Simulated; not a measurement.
# LaCo2B2, a composed functional: a self-consistent calculation at fixed positions

Program: an electronic-structure code (development build), plane waves with its own PAW datasets. The cell is a known structure type with other elements put in, at an estimated volume. It was generated, and needn't be a real material.

## Input

Lengths are in Å, energies in eV and positions fractional. Keys for the starting density, mixing and convergence are left out.

```yaml
crystal:
  lattice:
    - [0.0, 3.637228, 0.0]
    - [3.637228, 0.0, 0.0]
    - [1.818614, 1.818614, -4.854264]
  atoms:
    - { symbol: La, position: [0.0, 0.0, 0.0] }
    - { symbol: Co, position: [0.75, 0.25, 0.5] }
    - { symbol: Co, position: [0.25, 0.75, 0.5] }
    - { symbol: B, position: [0.375, 0.375, 0.25] }
    - { symbol: B, position: [0.625, 0.625, 0.75] }
kpoints:
  mp_grid: { grid: [5, 5, 4], shift: [0.0, 0.0, 0.0] }
magnetization:
  spin_polarized: false
scf:
  occupations: { method: fermi_dirac }
  lower_state_search: "off"
hamiltonian:
  pseudopotentials: { kind: paw }
  xc:
    exchange: { pbe: { weight: 1.0, kappa: 0.739, mu: 0.2218 } }
    correlation: pbesol
basis:
  ecutwfc: 420
```

## Result

- Free energy: -16837.5933 eV per cell, -3367.5187 eV per atom (its zero depends on the PAW datasets)
- Energy extrapolated to zero smearing: -16837.5520 eV per cell
- Valence electrons: 51
- k-points at the start of the run: 33
- Spin: not polarised

Electrons near each atom are the smooth valence density's integral over a sphere (radii in Å: La 1.40, Co 1.39, B 1.15). The spheres may overlap, only waves up to 11 Å⁻¹ are summed, and the values aren't ionic charges.

| Atom | Electrons |
|---|---|
| La 1 | 8.47 |
| Co 2 | 17.09 |
| Co 3 | 17.09 |
| B 4 | 2.75 |
| B 5 | 2.75 |

Long-wave Fourier components of the smooth valence density, as its integral over the cell times exp(-iG·r), in electrons:

| h k l | d, Å | Re | Im |
|---|---|---|---|
| 0 0 1 | 4.854 | -22.8 | 0.00 |
| 0 1 0 | 3.406 | 2.60 | 0.00 |
| 0 1 1 | 3.406 | 2.60 | 0.00 |
| 1 0 0 | 3.406 | 2.60 | 0.00 |
| 1 0 1 | 3.406 | 2.60 | 0.00 |
| 1 1 1 | 2.572 | -18.0 | 0.00 |
| 1 -1 0 | 2.572 | -18.0 | 0.00 |
| 0 0 2 | 2.427 | 22.8 | 0.00 |
| 0 1 2 | 2.418 | 3.82 | 0.00 |
| 0 1 -1 | 2.418 | 3.82 | 0.00 |
| 1 0 2 | 2.418 | 3.82 | 0.00 |
| 1 0 -1 | 2.418 | 3.82 | 0.00 |
| 1 1 0 | 2.273 | 23.3 | 0.00 |
| 1 1 2 | 2.273 | 23.3 | 0.00 |

This state isn't known to be the ground state.
